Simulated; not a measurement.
# TbC, r2SCAN: a self-consistent calculation at fixed positions

Program: an electronic-structure code (development build), plane waves with its own PAW datasets. The cell is a known structure type with other elements put in, then strained and with its atoms displaced. It was generated, and needn't be a real material.

## Input

Lengths are in Å, energies in eV and positions fractional. Keys for the starting density, mixing and convergence are left out.

```yaml
crystal:
  lattice:
    - [0.039381, 2.694783, 2.693357]
    - [2.738578, 0.084639, 2.648099]
    - [2.818163, 2.729109, 0.005055]
  atoms:
    - { symbol: Tb, position: [0.079876, 0.983033, 0.934342] }
    - { symbol: C, position: [0.503416, 0.507483, 0.546677] }
kpoints:
  mp_grid: { grid: [6, 6, 6], shift: [0.0, 0.5, 0.0] }
magnetization:
  spin_polarized: false
scf:
  occupations: { method: fermi_dirac, width: 0.0155 }
  lower_state_search: standard
hamiltonian:
  pseudopotentials: { kind: paw }
  xc: r2scan
basis:
  ecutwfc: 500
```

## Result

- Free energy: -10202.3103 eV per cell, -5101.1551 eV per atom (its zero depends on the PAW datasets)
- Energy extrapolated to zero smearing: -10202.3091 eV per cell
- Valence electrons: 23
- k-points at the start of the run: 108
- Spin: not polarised

Electrons near each atom are the smooth valence density's integral over a sphere (radii in Å: Tb 1.40, C 1.06). The spheres may overlap, only waves up to 11 Å⁻¹ are summed, and the values aren't ionic charges.

| Atom | Electrons |
|---|---|
| Tb 1 | 16.74 |
| C 2 | 3.46 |

Long-wave Fourier components of the smooth valence density, as its integral over the cell times exp(-iG·r), in electrons:

| h k l | d, Å | Re | Im |
|---|---|---|---|
| 1 1 1 | 3.164 | 9.64 | 1.12 |
| 0 0 1 | 3.155 | 8.53 | 5.58 |
| 1 0 0 | 3.104 | 7.89 | -5.66 |
| 0 1 0 | 3.035 | 9.14 | 1.37 |
| 0 1 1 | 2.756 | 11.4 | 4.56 |
| 1 1 0 | 2.668 | 11.7 | -4.15 |
| 1 0 1 | 2.667 | 12.4 | -1.59 |
| 1 1 2 | 1.960 | 7.54 | 2.49 |
| 1 0 -1 | 1.932 | 5.40 | -5.48 |
| 2 1 1 | 1.905 | 7.13 | -3.64 |
| 1 2 1 | 1.902 | 7.91 | 0.52 |
| 1 -1 0 | 1.876 | 6.63 | -3.95 |
| 0 1 -1 | 1.868 | 7.47 | -1.84 |
| 0 1 2 | 1.677 | 3.02 | 5.08 |

This state isn't known to be the ground state.
